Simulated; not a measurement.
# Br6Au2Rb2, revPBE: a self-consistent calculation at fixed positions

Program: an electronic-structure code (development build), plane waves with its own PAW datasets. The cell is strained, with displaced atoms. It was generated, and needn't be a real material.

## Input

Lengths are in Å, energies in eV and positions fractional. Keys for the starting density, mixing and convergence are left out.

```yaml
crystal:
  lattice:
    - [-0.006981, 7.457338, -0.042164]
    - [3.167341, -3.763725, 5.271673]
    - [5.235804, 3.755513, -5.20997]
  atoms:
    - { symbol: Br, position: [0.296887, 0.186895, 0.639042] }
    - { symbol: Br, position: [0.706699, 0.78549, 0.381836] }
    - { symbol: Au, position: [0.979853, 0.994623, 0.999491] }
    - { symbol: Rb, position: [0.774633, 0.284712, 0.735582] }
    - { symbol: Rb, position: [0.232278, 0.71659, 0.259863] }
    - { symbol: Au, position: [0.479022, 0.494848, 0.507157] }
    - { symbol: Br, position: [0.272758, 0.26099, 0.180616] }
    - { symbol: Br, position: [0.207707, 0.767117, 0.830505] }
    - { symbol: Br, position: [0.718317, 0.720656, 0.827129] }
    - { symbol: Br, position: [0.794386, 0.236043, 0.147778] }
kpoints:
  mp_grid: { grid: [3, 3, 3], shift: [0.0, 0.0, 0.5] }
magnetization:
  spin_polarized: false
scf:
  occupations: { method: fermi_dirac }
  lower_state_search: "off"
hamiltonian:
  pseudopotentials: { kind: paw }
  xc: revpbe
basis:
  ecutwfc: 420
```

## Result

- Free energy: -49596.6852 eV per cell, -4959.6685 eV per atom (its zero depends on the PAW datasets)
- Energy extrapolated to zero smearing: -49596.6807 eV per cell
- Valence electrons: 98
- k-points at the start of the run: 14
- Spin: not polarised

Electrons near each atom are the smooth valence density's integral over a sphere (radii in Å: Br 1.40, Au 1.40, Rb 1.40). The spheres may overlap, only waves up to 11 Å⁻¹ are summed, and the values aren't ionic charges.

| Atom | Electrons |
|---|---|
| Br 1 | 6.23 |
| Br 2 | 6.39 |
| Au 3 | 17.90 |
| Rb 4 | 7.46 |
| Rb 5 | 7.45 |
| Au 6 | 18.09 |
| Br 7 | 6.05 |
| Br 8 | 6.08 |
| Br 9 | 6.14 |
| Br 10 | 6.17 |

Long-wave Fourier components of the smooth valence density, as its integral over the cell times exp(-iG·r), in electrons:

| h k l | d, Å | Re | Im |
|---|---|---|---|
| 0 0 1 | 7.166 | 2.38 | 1.69 |
| 1 -1 1 | 6.105 | 2.46 | 0.56 |
| 1 0 0 | 6.037 | -0.28 | -0.20 |
| 0 1 0 | 5.957 | 0.07 | 0.22 |
| 1 -1 0 | 5.545 | 28.5 | 2.11 |
| 1 0 1 | 5.522 | 28.2 | 3.46 |
| 0 1 -1 | 5.227 | 27.7 | 0.50 |
| 0 1 1 | 4.127 | 29.1 | -0.13 |
| 1 -1 2 | 4.080 | 35.2 | 4.12 |
| 1 0 -1 | 4.048 | 36.2 | 4.42 |
| 2 -1 1 | 3.728 | 29.3 | 3.61 |
| 1 0 2 | 3.601 | -6.63 | 3.08 |
| 1 -1 -1 | 3.600 | -10.0 | -0.08 |
| 1 -2 1 | 3.598 | 27.6 | 1.72 |

This state isn't known to be the ground state.
